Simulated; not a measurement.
# Co3Se4, a composed functional +U: a self-consistent calculation at fixed positions

Program: an electronic-structure code (development build), plane waves with its own PAW datasets. The cell is a known structure type with other elements put in, at an estimated volume. It was generated, and needn't be a real material.

## Input

Lengths are in Å, energies in eV and positions fractional. Keys for the starting density, mixing and convergence are left out.

```yaml
crystal:
  lattice:
    - [0.0, 3.548032, 0.0]
    - [2.90974, -1.774016, 5.76654]
    - [6.196022, 0.0, 0.0]
  atoms:
    - { symbol: Co, position: [0.5, 0.0, 0.5], spin: 3.0 }
    - { symbol: Co, position: [0.24, 0.48, 0.782], spin: 3.0 }
    - { symbol: Co, position: [0.76, 0.52, 0.218], spin: 3.0 }
    - { symbol: Se, position: [0.866, 0.732, 0.47] }
    - { symbol: Se, position: [0.134, 0.268, 0.53] }
    - { symbol: Se, position: [0.379, 0.758, 0.95] }
    - { symbol: Se, position: [0.621, 0.242, 0.05] }
kpoints:
  mp_grid: { grid: [5, 3, 3], shift: [0.0, 0.0, 0.0] }
magnetization:
  spin_polarized: true
scf:
  occupations: { method: fermi_dirac }
hamiltonian:
  pseudopotentials: { kind: paw }
  xc:
    exchange: { pbe: { weight: 1.0, kappa: 0.634, mu: 0.2243 } }
    correlation: lyp
  hubbard:
    projectors: all-electron-ortho-atomic
    sites: [{ species: Co, l: d, u_eff: 1.28 }]
basis:
  ecutwfc: 420
```

## Result

- Free energy: -37249.4642 eV per cell, -5321.3520 eV per atom (its zero depends on the PAW datasets)
- Energy extrapolated to zero smearing: -37249.4065 eV per cell
- Valence electrons: 115
- k-points at the start of the run: 23
- Spin: collinear
- Total spin moment of the cell: about 1.2 μB

Electrons near each atom are the smooth valence density's integral over a sphere (radii in Å: Co 1.39, Se 1.40). The spheres may overlap, only waves up to 11 Å⁻¹ are summed, and the values aren't ionic charges. The spin moments are the program's own, from other spheres that don't overlap.

| Atom | Electrons | Spin moment, μB |
|---|---|---|
| Co 1 | 16.52 | 1.04 |
| Co 2 | 16.66 | 0.35 |
| Co 3 | 16.66 | 0.35 |
| Se 4 | 15.06 | -0.10 |
| Se 5 | 15.06 | -0.10 |
| Se 6 | 15.02 | -0.09 |
| Se 7 | 15.02 | -0.09 |

Long-wave Fourier components of the smooth valence density, as its integral over the cell times exp(-iG·r), in electrons:

| h k l | d, Å | Re | Im |
|---|---|---|---|
| 0 1 0 | 5.766 | -17.0 | 0.00 |
| 0 0 1 | 5.532 | -10.1 | 0.00 |
| 0 1 1 | 5.383 | -16.6 | 0.00 |
| 1 0 0 | 3.391 | -13.0 | 0.00 |
| 1 -1 0 | 3.391 | -13.0 | 0.00 |
| 0 1 -1 | 3.315 | -15.2 | 0.00 |
| 0 2 1 | 3.219 | -15.7 | 0.00 |
| 0 1 2 | 3.096 | 14.9 | 0.00 |
| 1 0 1 | 3.079 | 16.2 | 0.00 |
| 1 -1 -1 | 3.079 | 16.2 | 0.00 |
| 0 2 0 | 2.883 | -5.41 | 0.00 |
| 0 0 2 | 2.766 | 25.6 | 0.00 |
| 1 0 -1 | 2.734 | -45.7 | 0.00 |
| 1 -1 1 | 2.734 | -45.7 | 0.00 |

This state isn't known to be the ground state.
